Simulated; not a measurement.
# Mg2B2, a composed functional: a self-consistent calculation at fixed positions

Program: an electronic-structure code (development build), plane waves with its own PAW datasets. The cell is a known structure type with other elements put in, then strained and with its atoms displaced. It was generated, and needn't be a real material.

## Input

Lengths are in Å, energies in eV and positions fractional. Keys for the starting density, mixing and convergence are left out.

```yaml
crystal:
  lattice:
    - [3.478913, 0.10375, 0.009535]
    - [-1.649606, 2.904856, 0.027513]
    - [0.015532, 0.060715, 5.827992]
  atoms:
    - { symbol: Mg, position: [0.379853, 0.745463, 0.964185] }
    - { symbol: Mg, position: [0.69438, 0.317617, 0.484627] }
    - { symbol: B, position: [0.271257, 0.610797, 0.312178] }
    - { symbol: B, position: [0.653133, 0.337046, 0.860588] }
kpoints:
  mp_grid: { grid: [4, 4, 2], shift: [0, 0, 0] }
magnetization:
  spin_polarized: false
scf:
  occupations: { method: fermi_dirac, width: 0.0787 }
hamiltonian:
  pseudopotentials: { kind: paw }
  xc:
    exchange: pbe
    correlation: pbe
    exx: [{ coeff: 0.301, omega: 0.854 }, { coeff: 0.065 }]
basis:
  ecutwfc: 420
```

## Result

The hybrid ran on the mesh above. Its free energy and density were then corrected to a 6×6×3 mesh, by adding the change that a PBE run showed between the two meshes.

- Free energy: -4151.7482 eV per cell, -1037.9370 eV per atom (its zero depends on the PAW datasets)
- Valence electrons: 26
- k-points at the start of the run: 20
- Spin: not polarised

Electrons near each atom are the smooth valence density's integral over a sphere (radii in Å: Mg 1.40, B 1.15). The spheres may overlap, only waves up to 11 Å⁻¹ are summed, and the values aren't ionic charges.

| Atom | Electrons |
|---|---|
| Mg 1 | 9.75 |
| Mg 2 | 9.32 |
| B 3 | 2.49 |
| B 4 | 2.62 |

Long-wave Fourier components of the smooth valence density, as its integral over the cell times exp(-iG·r), in electrons:

| h k l | d, Å | Re | Im |
|---|---|---|---|
| 0 0 1 | 5.827 | 0.50 | 0.75 |
| 1 0 0 | 3.076 | -8.67 | 1.60 |
| 0 1 0 | 2.952 | -4.75 | 0.31 |
| 1 -1 0 | 2.919 | -10.9 | 0.24 |
| 0 0 2 | 2.913 | 12.0 | 6.52 |
| 1 0 1 | 2.737 | -3.00 | -11.2 |
| 1 0 -1 | 2.704 | -2.89 | -8.55 |
| 0 1 1 | 2.656 | 1.83 | 12.3 |
| 1 -1 -1 | 2.617 | 0.42 | 8.86 |
| 0 1 -1 | 2.611 | 3.33 | 11.1 |
| 1 -1 1 | 2.603 | 0.33 | 8.18 |
| 1 0 2 | 2.131 | -5.21 | -0.60 |
| 1 0 -2 | 2.100 | -6.39 | 4.60 |
| 0 1 2 | 2.096 | -3.64 | -1.15 |

This state isn't known to be the ground state.
